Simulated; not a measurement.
# Ca, r2SCAN: a self-consistent calculation at fixed positions

Program: an electronic-structure code (development build), plane waves with its own PAW datasets. The system is an isolated atom, molecule or cluster in a periodic box.

## Input

Lengths are in Å, energies in eV and positions fractional. Keys for the starting density, mixing and convergence are left out.

```yaml
crystal:
  lattice:
    - [8.836009, 0.0, 0.0]
    - [0.0, 10.634229, 0.0]
    - [0.0, 0.0, 11.413873]
  atoms:
    - { symbol: Ca, position: [0.9333, 0.273884, 0.832791] }
kpoints:
  mp_grid: { grid: [1, 1, 1], shift: [0.0, 0.0, 0.0] }
magnetization:
  spin_polarized: false
scf:
  occupations: { method: fermi_dirac, width: 0.14 }
  lower_state_search: "off"
hamiltonian:
  pseudopotentials: { kind: paw }
  xc: r2scan
basis:
  ecutwfc: 500
```

## Result

- Free energy: -1819.6446 eV per cell, -1819.6446 eV per atom (its zero depends on the PAW datasets)
- Energy extrapolated to zero smearing: -1819.6423 eV per cell
- Valence electrons: 10
- k-points at the start of the run: 1
- Spin: not polarised

Electrons near each atom are the smooth valence density's integral over a sphere (radii in Å: Ca 1.40). The spheres may overlap, only waves up to 11 Å⁻¹ are summed, and the values aren't ionic charges.

| Atom | Electrons |
|---|---|
| Ca 1 | 8.18 |

Long-wave Fourier components of the smooth valence density, as its integral over the cell times exp(-iG·r), in electrons:

| h k l | d, Å | Re | Im |
|---|---|---|---|
| 0 0 1 | 11.414 | 4.63 | 8.09 |
| 0 1 0 | 10.634 | -1.38 | -9.13 |
| 1 0 0 | 8.836 | 8.13 | 3.62 |
| 0 1 1 | 7.781 | 6.81 | -5.39 |
| 0 1 -1 | 7.781 | -8.10 | -3.14 |
| 1 0 1 | 6.987 | 0.85 | 8.37 |
| 1 0 -1 | 6.987 | 6.79 | -4.97 |
| 1 1 0 | 6.796 | 2.22 | -8.04 |
| 1 -1 0 | 6.796 | -4.50 | 7.03 |
| 1 1 1 | 5.839 | 7.69 | -1.97 |
| 1 1 -1 | 5.839 | -5.59 | -5.63 |
| 1 -1 1 | 5.839 | -7.92 | -0.39 |
| 1 -1 -1 | 5.839 | 3.67 | 7.03 |
| 0 0 2 | 5.707 | -3.99 | 6.81 |

This state isn't known to be the ground state.
